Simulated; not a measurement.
# PrMo, PBE: a self-consistent calculation at fixed positions

Program: an electronic-structure code (development build), plane waves with its own PAW datasets. The cell is a known structure type with other elements put in, at an estimated volume. It was generated, and needn't be a real material.

## Input

Lengths are in Å, energies in eV and positions fractional. Keys for the starting density, mixing and convergence are left out.

```yaml
crystal:
  lattice:
    - [3.58972626, 0.0, 0.0]
    - [0.0, 3.58972626, 0.0]
    - [0.0, 0.0, 3.41164519]
  atoms:
    - { symbol: Pr, position: [0.0, 0.0, 0.0] }
    - { symbol: Mo, position: [0.5, 0.5, 0.5] }
kpoints:
  mp_grid: { grid: [5, 5, 5], shift: [0.0, 0.0, 0.0] }
magnetization:
  spin_polarized: true
scf:
  occupations: { method: fermi_dirac }
hamiltonian:
  pseudopotentials: { kind: paw }
  xc: pbe
basis:
  ecutwfc: 420
```

## Result

- Free energy: -11889.5168 eV per cell, -5944.7584 eV per atom (its zero depends on the PAW datasets)
- Energy extrapolated to zero smearing: -11889.3869 eV per cell
- Valence electrons: 27
- k-points at the start of the run: 18
- Spin: collinear
- Total spin moment of the cell: about 1.5 μB

Electrons near each atom are the smooth valence density's integral over a sphere (radii in Å: Pr 1.40, Mo 1.40). The spheres may overlap, only waves up to 11 Å⁻¹ are summed, and the values aren't ionic charges. The spin moments are the program's own, from other spheres that don't overlap.

| Atom | Electrons | Spin moment, μB |
|---|---|---|
| Pr 1 | 10.68 | 1.61 |
| Mo 2 | 12.57 | -0.16 |

Long-wave Fourier components of the smooth valence density, as its integral over the cell times exp(-iG·r), in electrons:

| h k l | d, Å | Re | Im |
|---|---|---|---|
| 0 1 0 | 3.590 | -2.07 | 0.00 |
| 1 0 0 | 3.590 | -2.07 | 0.00 |
| 0 0 1 | 3.412 | -2.10 | 0.00 |
| 1 1 0 | 2.538 | 10.5 | 0.00 |
| 1 -1 0 | 2.538 | 10.5 | 0.00 |
| 0 1 1 | 2.473 | 10.1 | 0.00 |
| 0 1 -1 | 2.473 | 10.1 | 0.00 |
| 1 0 1 | 2.473 | 10.1 | 0.00 |
| 1 0 -1 | 2.473 | 10.1 | 0.00 |
| 1 1 1 | 2.037 | -1.97 | 0.00 |
| 1 1 -1 | 2.037 | -1.97 | 0.00 |
| 1 -1 1 | 2.037 | -1.97 | 0.00 |
| 1 -1 -1 | 2.037 | -1.97 | 0.00 |
| 0 2 0 | 1.795 | 5.02 | 0.00 |

This state isn't known to be the ground state. An open f shell has many self-consistent states, and a run often ends in a higher one.
